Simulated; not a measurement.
# TaSnGe2O6, r2SCAN: a self-consistent calculation at fixed positions

Program: an electronic-structure code (development build), plane waves with its own PAW datasets. The cell is a known structure type with other elements put in, at an estimated volume. It was generated, and needn't be a real material.

## Input

Lengths are in Å, energies in eV and positions fractional. Keys for the starting density, mixing and convergence are left out.

```yaml
crystal:
  lattice:
    - [5.151907, 0.0, 0.0]
    - [-2.575954, 4.461685, 0.0]
    - [0.0, -2.974453, 5.52475]
  atoms:
    - { symbol: Ta, position: [0.0, 0.0, 0.0] }
    - { symbol: Sn, position: [0.5, 0.0, 0.5] }
    - { symbol: Ge, position: [0.2444, 0.4888, 0.7332] }
    - { symbol: Ge, position: [0.7556, 0.5112, 0.2668] }
    - { symbol: O, position: [0.5253, 0.4751, 0.7359] }
    - { symbol: O, position: [0.2608, 0.7861, 0.7359] }
    - { symbol: O, position: [0.9498, 0.2106, 0.7359] }
    - { symbol: O, position: [0.4747, 0.5249, 0.2641] }
    - { symbol: O, position: [0.7392, 0.2139, 0.2641] }
    - { symbol: O, position: [0.0502, 0.7894, 0.2641] }
kpoints:
  mp_grid: { grid: [4, 5, 3], shift: [0.0, 0.0, 0.0] }
magnetization:
  spin_polarized: false
scf:
  occupations: { method: fermi_dirac, width: 0.0917 }
  lower_state_search: "off"
hamiltonian:
  pseudopotentials: { kind: paw }
  xc: r2scan
basis:
  ecutwfc: 500
```

## Result

- Free energy: -27984.5806 eV per cell, -2798.4581 eV per atom (its zero depends on the PAW datasets)
- Energy extrapolated to zero smearing: -27984.4486 eV per cell
- Valence electrons: 91
- k-points at the start of the run: 31
- Spin: not polarised

Electrons near each atom are the smooth valence density's integral over a sphere (radii in Å: Ta 1.40, Sn 1.40, Ge 1.40, O 0.95). The spheres may overlap, only waves up to 11 Å⁻¹ are summed, and the values aren't ionic charges.

| Atom | Electrons |
|---|---|
| Ta 1 | 10.91 |
| Sn 2 | 12.41 |
| Ge 3 | 17.91 |
| Ge 4 | 17.91 |
| O 5 | 6.07 |
| O 6 | 6.07 |
| O 7 | 6.07 |
| O 8 | 6.07 |
| O 9 | 6.07 |
| O 10 | 6.07 |

Long-wave Fourier components of the smooth valence density, as its integral over the cell times exp(-iG·r), in electrons:

| h k l | d, Å | Re | Im |
|---|---|---|---|
| 0 0 1 | 5.525 | -6.61 | 0.00 |
| 1 0 0 | 4.308 | -1.67 | 0.00 |
| 0 1 -1 | 4.308 | -1.67 | 0.00 |
| 1 -1 0 | 4.308 | -1.68 | 0.00 |
| 1 0 -1 | 3.929 | -8.53 | 0.00 |
| 1 -1 1 | 3.929 | -8.53 | 0.00 |
| 0 1 0 | 3.929 | -8.53 | 0.00 |
| 1 0 1 | 3.036 | 38.8 | 0.00 |
| 0 1 -2 | 3.036 | 38.8 | 0.00 |
| 1 -1 -1 | 3.036 | 38.8 | 0.00 |
| 0 0 2 | 2.762 | -29.6 | 0.00 |
| 1 0 -2 | 2.661 | 3.20 | 0.00 |
| 1 -1 2 | 2.661 | 3.20 | 0.00 |
| 0 1 1 | 2.661 | 3.20 | 0.00 |

This state isn't known to be the ground state.
